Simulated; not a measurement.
# Cu2Si2Lu2, PBE: a self-consistent calculation at fixed positions

Program: an electronic-structure code (development build), plane waves with its own PAW datasets. The cell is a crystal's, with a point defect. It was generated, and needn't be a real material.

## Input

Lengths are in Å, energies in eV and positions fractional. Keys for the starting density, mixing and convergence are left out.

```yaml
crystal:
  lattice:
    - [1.977088, 3.54067, -0.204646]
    - [-2.052929, 3.584457, -0.05427]
    - [-0.256331, -0.254813, 7.133013]
  atoms:
    - { symbol: Cu, position: [0.335582, 0.362087, 0.727837] }
    - { symbol: Si, position: [0.619672, 0.702628, 0.231048] }
    - { symbol: Si, position: [0.314179, 0.332214, 0.221416] }
    - { symbol: Cu, position: [0.687249, 0.645881, 0.747363] }
    - { symbol: Lu, position: [0.041442, 0.989877, 0.012778] }
    - { symbol: Lu, position: [0.027282, 0.994544, 0.489569] }
kpoints:
  mp_grid: { grid: [5, 5, 3], shift: [0.5, 0.0, 0.5] }
magnetization:
  spin_polarized: false
scf:
  occupations: { method: fermi_dirac }
  lower_state_search: "off"
hamiltonian:
  pseudopotentials: { kind: paw }
  xc: pbe
basis:
  ecutwfc: 420
```

## Result

- Free energy: -43987.6528 eV per cell, -7331.2755 eV per atom (its zero depends on the PAW datasets)
- Energy extrapolated to zero smearing: -43987.6125 eV per cell
- Valence electrons: 96
- k-points at the start of the run: 38
- Spin: not polarised

Electrons near each atom are the smooth valence density's integral over a sphere (radii in Å: Cu 1.40, Si 1.40, Lu 1.40). The spheres may overlap, only waves up to 11 Å⁻¹ are summed, and the values aren't ionic charges.

| Atom | Electrons |
|---|---|
| Cu 1 | 18.74 |
| Si 2 | 3.88 |
| Si 3 | 3.81 |
| Cu 4 | 18.74 |
| Lu 5 | 23.18 |
| Lu 6 | 22.92 |

Long-wave Fourier components of the smooth valence density, as the integral over the cell of the density times exp(-iG·r), in electrons:

| h k l | d, Å | Re | Im |
|---|---|---|---|
| 0 0 1 | 7.104 | -1.84 | 26.1 |
| 1 1 0 | 3.555 | 22.5 | -5.23 |
| 0 0 2 | 3.552 | 3.44 | -6.39 |
| 0 1 0 | 3.539 | 16.7 | 2.50 |
| 1 0 0 | 3.462 | 20.6 | -7.40 |
| 1 1 -1 | 3.276 | 2.11 | 10.7 |
| 1 0 -1 | 3.242 | 2.63 | 14.3 |
| 0 1 1 | 3.205 | 1.02 | -18.5 |
| 0 1 -1 | 3.132 | 1.65 | 22.1 |
| 1 1 1 | 3.090 | -1.22 | -16.1 |
| 1 0 1 | 2.997 | -1.28 | -14.3 |
| 1 0 -2 | 2.613 | 46.2 | -9.72 |
| 1 1 -2 | 2.610 | 39.3 | -6.87 |
| 0 1 2 | 2.544 | 44.9 | 2.94 |

This state isn't known to be the ground state.
